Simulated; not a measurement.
# Mg2Tm2, r2SCAN +U: a self-consistent calculation at fixed positions

Program: an electronic-structure code (development build), plane waves with its own PAW datasets. The cell is a known structure type with other elements put in, at an estimated volume. It was generated, and needn't be a real material.

## Input

Lengths are in Å, energies in eV and positions fractional. Keys for the starting density, mixing and convergence are left out.

```yaml
crystal:
  lattice:
    - [3.775682, 3.775682, 0.0]
    - [0.0, 3.775682, 3.775682]
    - [3.775682, 0.0, 3.775682]
  atoms:
    - { symbol: Mg, position: [0.25, 0.25, 0.25] }
    - { symbol: Mg, position: [0.75, 0.75, 0.75] }
    - { symbol: Tm, position: [0.0, 0.0, 0.0], spin: 2.0 }
    - { symbol: Tm, position: [0.5, 0.5, 0.5], spin: 2.0 }
kpoints:
  mp_grid: { grid: [4, 4, 4], shift: [0.0, 0.0, 0.0] }
magnetization:
  spin_polarized: true
  magnetic_field: -7.47
scf:
  occupations: { method: fermi_dirac }
hamiltonian:
  pseudopotentials: { kind: paw }
  xc: r2scan
  hubbard:
    projectors: all-electron-ortho-atomic
    sites: [{ species: Tm, l: f, u_eff: 5.04 }]
basis:
  ecutwfc: 500
```

## Result

- Free energy: -29697.8004 eV per cell, -7424.4501 eV per atom (its zero depends on the PAW datasets)
- Energy extrapolated to zero smearing: -29697.7309 eV per cell
- Valence electrons: 66
- k-points at the start of the run: 36 (the crystal's symmetry wasn't imposed)
- Spin: collinear
- Total spin moment of the cell: about -4.5 μB

Electrons near each atom are the smooth valence density's integral over a sphere (radii in Å: Mg 1.40, Tm 1.40). The spheres may overlap, only waves up to 11 Å⁻¹ are summed, and the values aren't ionic charges. The spin moments are the program's own, from other spheres that don't overlap.

| Atom | Electrons | Spin moment, μB |
|---|---|---|
| Mg 1 | 8.95 | -0.02 |
| Mg 2 | 8.95 | -0.02 |
| Tm 3 | 20.59 | -2.07 |
| Tm 4 | 20.59 | -2.07 |

Long-wave Fourier components of the smooth valence density, as its integral over the cell times exp(-iG·r), in electrons:

| h k l | d, Å | Re | Im |
|---|---|---|---|
| 1 0 1 | 3.776 | 19.2 | 0.00 |
| 0 1 1 | 3.776 | 19.2 | 0.00 |
| 1 1 0 | 3.776 | 19.2 | 0.00 |
| 1 1 2 | 2.670 | 42.2 | 0.00 |
| 1 -1 0 | 2.670 | 42.2 | 0.00 |
| 2 1 1 | 2.670 | 42.2 | 0.00 |
| 0 1 -1 | 2.670 | 42.2 | 0.00 |
| 1 0 -1 | 2.670 | 42.2 | 0.00 |
| 1 2 1 | 2.670 | 42.2 | 0.00 |
| 0 0 2 | 2.180 | 12.9 | 0.00 |
| 0 2 0 | 2.180 | 12.9 | 0.00 |
| 2 0 0 | 2.180 | 12.9 | 0.00 |
| 2 2 2 | 2.180 | 12.9 | 0.00 |
| 2 0 2 | 1.888 | 32.9 | 0.00 |

This state isn't known to be the ground state. An open f shell has many self-consistent states, and a run often ends in a higher one.
